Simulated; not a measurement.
# Rh6P4Mg, r2SCAN: a self-consistent calculation at fixed positions

Program: an electronic-structure code (development build), plane waves with its own PAW datasets. The cell matches entry 1522253 of the Crystallography Open Database, at 0.985 times its volume per atom.

## Input

Lengths are in Å, energies in eV and positions fractional. Keys for the starting density, mixing and convergence are left out.

```yaml
crystal:
  lattice:
    - [6.9926259, 0.0, 0.0]
    - [-3.49631295, 6.05578912, 0.0]
    - [0.0, 0.0, 3.50078967]
  atoms:
    - { symbol: Rh, position: [0.1925, 0.8075, 0.5] }
    - { symbol: Rh, position: [0.615, 0.8075, 0.5] }
    - { symbol: Rh, position: [0.1925, 0.385, 0.5] }
    - { symbol: Rh, position: [0.5344, 0.4656, 0.0] }
    - { symbol: Rh, position: [0.9312, 0.4656, 0.0] }
    - { symbol: Rh, position: [0.5344, 0.0688, 0.0] }
    - { symbol: P, position: [0.3333, 0.6667, 0.0] }
    - { symbol: Mg, position: [0.0, 0.0, 0.0] }
    - { symbol: P, position: [0.814, 0.186, 0.5] }
    - { symbol: P, position: [0.372, 0.186, 0.5] }
    - { symbol: P, position: [0.814, 0.628, 0.5] }
kpoints:
  mp_grid: { grid: [3, 3, 5], shift: [0.0, 0.0, 0.0] }
magnetization:
  spin_polarized: false
scf:
  occupations: { method: fermi_dirac }
  lower_state_search: "off"
hamiltonian:
  pseudopotentials: { kind: paw }
  xc: r2scan
basis:
  ecutwfc: 500
```

## Result

- Free energy: -43463.6014 eV per cell, -3951.2365 eV per atom (its zero depends on the PAW datasets)
- Energy extrapolated to zero smearing: -43463.5284 eV per cell
- Valence electrons: 132
- k-points at the start of the run: 12
- Spin: not polarised

Electrons near each atom are the smooth valence density's integral over a sphere (radii in Å: Rh 1.40, P 1.39, Mg 1.40). The spheres may overlap, only waves up to 11 Å⁻¹ are summed, and the values aren't ionic charges.

| Atom | Electrons |
|---|---|
| Rh 1 | 16.73 |
| Rh 2 | 16.73 |
| Rh 3 | 16.73 |
| Rh 4 | 16.67 |
| Rh 5 | 16.67 |
| Rh 6 | 16.67 |
| P 7 | 5.34 |
| Mg 8 | 8.95 |
| P 9 | 5.21 |
| P 10 | 5.22 |
| P 11 | 5.22 |

Long-wave Fourier components of the smooth valence density, as the integral over the cell of the density times exp(-iG·r), in electrons:

| h k l | d, Å | Re | Im |
|---|---|---|---|
| 1 -1 0 | 6.056 | -9.03 | 4.43 |
| 0 1 0 | 6.056 | -9.03 | 4.43 |
| 1 0 0 | 6.056 | -9.03 | -4.43 |
| 0 0 1 | 3.501 | 2.86 | 0.00 |
| 1 -2 0 | 3.496 | -8.58 | 0.00 |
| 2 -1 0 | 3.496 | -8.58 | 0.00 |
| 1 1 0 | 3.496 | -8.58 | 0.00 |
| 1 -1 1 | 3.031 | -4.92 | -18.7 |
| 1 -1 -1 | 3.031 | -4.92 | -18.7 |
| 0 1 1 | 3.031 | -4.92 | -18.7 |
| 0 1 -1 | 3.031 | -4.92 | -18.7 |
| 1 0 1 | 3.031 | -4.92 | 18.7 |
| 1 0 -1 | 3.031 | -4.92 | 18.7 |
| 2 -2 0 | 3.028 | 15.4 | 20.1 |

This state isn't known to be the ground state.
